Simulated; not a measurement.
# F2O4S2Y2, PBEsol: a self-consistent calculation at fixed positions

Program: an electronic-structure code (development build), plane waves with its own PAW datasets. The cell is a known structure type with other elements put in, at an estimated volume. It was generated, and needn't be a real material.

## Input

Lengths are in Å, energies in eV and positions fractional. Keys for the starting density, mixing and convergence are left out.

```yaml
crystal:
  lattice:
    - [6.597748, 0.0, 0.0]
    - [0.0, 5.420241, 0.0]
    - [-1.295999, 0.0, 4.271003]
  atoms:
    - { symbol: F, position: [0.8754, 0.25, 0.7676] }
    - { symbol: F, position: [0.1246, 0.75, 0.2324] }
    - { symbol: O, position: [0.6963, 0.0418, 0.3311] }
    - { symbol: O, position: [0.3037, 0.5418, 0.6689] }
    - { symbol: O, position: [0.3037, 0.9582, 0.6689] }
    - { symbol: O, position: [0.6963, 0.4582, 0.3311] }
    - { symbol: S, position: [0.83, 0.25, 0.4204] }
    - { symbol: S, position: [0.17, 0.75, 0.5796] }
    - { symbol: "Y", position: [0.28592, 0.25, 0.1555] }
    - { symbol: "Y", position: [0.71408, 0.75, 0.8445] }
kpoints:
  mp_grid: { grid: [3, 4, 4], shift: [0.5, 0.5, 0.5] }
magnetization:
  spin_polarized: false
scf:
  occupations: { method: fermi_dirac }
  lower_state_search: "off"
hamiltonian:
  pseudopotentials: { kind: paw }
  xc: pbesol
basis:
  ecutwfc: 420
```

## Result

- Free energy: -13197.1702 eV per cell, -1319.7170 eV per atom (its zero depends on the PAW datasets)
- Energy extrapolated to zero smearing: -13197.0461 eV per cell
- Valence electrons: 72
- k-points at the start of the run: 12
- Spin: not polarised

Electrons near each atom are the smooth valence density's integral over a sphere (radii in Å: F 0.96, O 0.95, S 1.32, Y 1.40). The spheres may overlap, only waves up to 11 Å⁻¹ are summed, and the values aren't ionic charges.

| Atom | Electrons |
|---|---|
| F 1 | 6.92 |
| F 2 | 6.92 |
| O 3 | 6.02 |
| O 4 | 6.02 |
| O 5 | 6.02 |
| O 6 | 6.02 |
| S 7 | 9.67 |
| S 8 | 9.67 |
| Y 9 | 8.78 |
| Y 10 | 8.78 |

Long-wave Fourier components of the smooth valence density, as its integral over the cell times exp(-iG·r), in electrons:

| h k l | d, Å | Re | Im |
|---|---|---|---|
| 1 0 0 | 6.314 | 2.57 | 0.00 |
| 0 0 1 | 4.271 | -7.17 | 0.00 |
| 1 0 -1 | 4.139 | -0.73 | 0.00 |
| 1 1 0 | 4.113 | 6.13 | 0.00 |
| 1 -1 0 | 4.113 | -6.13 | 0.00 |
| 0 1 1 | 3.355 | -5.77 | 0.00 |
| 0 1 -1 | 3.355 | 5.77 | 0.00 |
| 1 1 -1 | 3.290 | -21.7 | 0.00 |
| 1 -1 -1 | 3.290 | 21.7 | 0.00 |
| 2 0 0 | 3.157 | -26.4 | 0.00 |
| 1 0 1 | 3.140 | 0.85 | 0.00 |
| 2 0 -1 | 2.987 | 17.8 | 0.00 |
| 2 1 0 | 2.728 | 15.0 | 0.00 |
| 2 -1 0 | 2.728 | -15.0 | 0.00 |

This state isn't known to be the ground state.
